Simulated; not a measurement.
# Ca2Ni2Ga4Ag2Sb2Ba2, PBE: a self-consistent calculation at fixed positions

Program: an electronic-structure code (development build), plane waves with its own PAW datasets. The cell is a stack of two films. It was generated, and needn't be a real material.

## Input

Lengths are in Å, energies in eV and positions fractional. Keys for the starting density, mixing and convergence are left out.

```yaml
crystal:
  lattice:
    - [5.351109, -0.012088, -0.003225]
    - [2.014462, -4.11461, 0.000332]
    - [-0.010318, -0.006434, 17.101885]
  atoms:
    - { symbol: Ca, position: [0.76419, 0.487302, 0.387399] }
    - { symbol: Ca, position: [0.513986, 0.623046, 0.170776] }
    - { symbol: Ni, position: [0.047345, 0.351662, 0.179305] }
    - { symbol: Ni, position: [0.190896, 0.738132, 0.390034] }
    - { symbol: Ga, position: [0.260845, 0.268758, 0.046341] }
    - { symbol: Ga, position: [0.92201, 0.896048, 0.256293] }
    - { symbol: Ga, position: [0.939098, 0.94608, 0.09722] }
    - { symbol: Ga, position: [0.263254, 0.221763, 0.296665] }
    - { symbol: Ag, position: [0.305271, 0.177172, 0.78289] }
    - { symbol: Ag, position: [0.299545, 0.126969, 0.503844] }
    - { symbol: Sb, position: [0.621981, 0.515519, 0.632541] }
    - { symbol: Sb, position: [0.999298, 0.788153, 0.912248] }
    - { symbol: Ba, position: [0.632561, 0.504512, 0.903675] }
    - { symbol: Ba, position: [0.007689, 0.832571, 0.62467] }
kpoints:
  mp_grid: { grid: [4, 5, 1], shift: [0.0, 0.0, 0.0] }
magnetization:
  spin_polarized: false
scf:
  occupations: { method: fermi_dirac }
  lower_state_search: "off"
hamiltonian:
  pseudopotentials: { kind: paw }
  xc: pbe
basis:
  ecutwfc: 420
```

## Result

- Free energy: -70494.4487 eV per cell, -5035.3178 eV per atom (its zero depends on the PAW datasets)
- Energy extrapolated to zero smearing: -70494.3209 eV per cell
- Valence electrons: 196
- k-points at the start of the run: 11
- Spin: not polarised

Electrons near each atom are the smooth valence density's integral over a sphere (radii in Å: Ca 1.40, Ni 1.38, Ga 1.40, Ag 1.40, Sb 1.40, Ba 1.40). The spheres may overlap, only waves up to 11 Å⁻¹ are summed, and the values aren't ionic charges.

| Atom | Electrons |
|---|---|
| Ca 1 | 8.44 |
| Ca 2 | 8.51 |
| Ni 3 | 17.72 |
| Ni 4 | 17.31 |
| Ga 5 | 11.79 |
| Ga 6 | 11.93 |
| Ga 7 | 11.85 |
| Ga 8 | 11.99 |
| Ag 9 | 17.85 |
| Ag 10 | 17.90 |
| Sb 11 | 13.21 |
| Sb 12 | 13.25 |
| Ba 13 | 7.53 |
| Ba 14 | 7.53 |

Long-wave Fourier components of the smooth valence density, as its integral over the cell times exp(-iG·r), in electrons:

| h k l | d, Å | Re | Im |
|---|---|---|---|
| 0 0 1 | 17.102 | -1.44 | -28.8 |
| 0 0 2 | 8.551 | -9.75 | -1.28 |
| 0 0 3 | 5.701 | -11.4 | 1.90 |
| 1 0 0 | 4.801 | 27.6 | -41.9 |
| 1 0 -1 | 4.624 | 25.1 | 39.8 |
| 1 0 1 | 4.620 | 9.54 | -18.8 |
| 0 0 4 | 4.276 | -18.9 | 3.81 |
| 1 0 -2 | 4.189 | -21.9 | -2.66 |
| 1 0 2 | 4.184 | 10.8 | -4.19 |
| 1 1 0 | 4.159 | -15.0 | -2.94 |
| 0 1 0 | 4.110 | 2.77 | -11.4 |
| 1 1 -1 | 4.042 | -7.28 | 17.7 |
| 1 1 1 | 4.041 | -4.27 | 13.9 |
| 0 1 1 | 3.997 | 1.95 | -4.14 |

This state isn't known to be the ground state.
